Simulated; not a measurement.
# Sc4Pt6Si4, PBE: a self-consistent calculation at fixed positions

Program: an electronic-structure code (development build), plane waves with its own PAW datasets. The cell is disordered. It was generated, and needn't be a real material.

## Input

Lengths are in Å, energies in eV and positions fractional. Keys for the starting density, mixing and convergence are left out.

```yaml
crystal:
  lattice:
    - [5.956376, 0.624501, 0.048975]
    - [0.276218, 6.450698, -0.134327]
    - [0.841992, 0.113027, 5.863514]
  atoms:
    - { symbol: Sc, position: [0.6687, 0.417786, 0.573363] }
    - { symbol: Sc, position: [0.192584, 0.057193, 0.060527] }
    - { symbol: Sc, position: [0.677517, 0.679161, 0.994075] }
    - { symbol: Sc, position: [0.095425, 0.429953, 0.81018] }
    - { symbol: Pt, position: [0.333994, 0.736367, 0.770605] }
    - { symbol: Pt, position: [0.096335, 0.336132, 0.385666] }
    - { symbol: Pt, position: [0.50241, 0.192245, 0.282885] }
    - { symbol: Pt, position: [0.114737, 0.940416, 0.505241] }
    - { symbol: Pt, position: [0.447401, 0.077343, 0.662879] }
    - { symbol: Pt, position: [0.335963, 0.612895, 0.31373] }
    - { symbol: Si, position: [0.005961, 0.747384, 0.172382] }
    - { symbol: Si, position: [0.472555, 0.319065, 0.940732] }
    - { symbol: Si, position: [0.72956, 0.793039, 0.56637] }
    - { symbol: Si, position: [0.829742, 0.323866, 0.142315] }
kpoints:
  mp_grid: { grid: [3, 3, 3], shift: [0.0, 0.5, 0.5] }
magnetization:
  spin_polarized: false
scf:
  occupations: { method: fermi_dirac }
  lower_state_search: "off"
hamiltonian:
  pseudopotentials: { kind: paw }
  xc: pbe
basis:
  ecutwfc: 420
```

## Result

- Free energy: -86224.8913 eV per cell, -6158.9208 eV per atom (its zero depends on the PAW datasets)
- Energy extrapolated to zero smearing: -86224.7535 eV per cell
- Valence electrons: 168
- k-points at the start of the run: 14
- Spin: not polarised

Electrons near each atom are the smooth valence density's integral over a sphere (radii in Å: Sc 1.40, Pt 1.40, Si 1.40). The spheres may overlap, only waves up to 11 Å⁻¹ are summed, and the values aren't ionic charges.

| Atom | Electrons |
|---|---|
| Sc 1 | 10.10 |
| Sc 2 | 10.19 |
| Sc 3 | 10.00 |
| Sc 4 | 10.03 |
| Pt 5 | 17.46 |
| Pt 6 | 17.55 |
| Pt 7 | 17.70 |
| Pt 8 | 17.31 |
| Pt 9 | 17.70 |
| Pt 10 | 17.37 |
| Si 11 | 3.72 |
| Si 12 | 4.24 |
| Si 13 | 3.64 |
| Si 14 | 4.08 |

Long-wave Fourier components of the smooth valence density, as its integral over the cell times exp(-iG·r), in electrons:

| h k l | d, Å | Re | Im |
|---|---|---|---|
| 0 1 0 | 6.387 | -1.02 | -6.99 |
| 0 0 1 | 5.856 | -26.5 | -3.52 |
| 1 0 0 | 5.855 | -18.3 | -43.5 |
| 1 1 0 | 4.673 | 1.37 | -11.8 |
| 1 0 1 | 4.497 | -3.68 | 5.85 |
| 0 1 -1 | 4.356 | 10.8 | 4.15 |
| 0 1 1 | 4.278 | -22.4 | 18.2 |
| 1 -1 0 | 4.030 | -10.5 | -9.51 |
| 1 1 1 | 3.862 | 4.31 | -9.02 |
| 1 0 -1 | 3.857 | -1.13 | 16.0 |
| 1 -1 1 | 3.516 | 10.8 | -7.64 |
| 1 1 -1 | 3.474 | -22.3 | -1.52 |
| 0 2 0 | 3.194 | -4.14 | -8.63 |
| 1 -1 -1 | 3.153 | 3.74 | 19.0 |

This state isn't known to be the ground state.
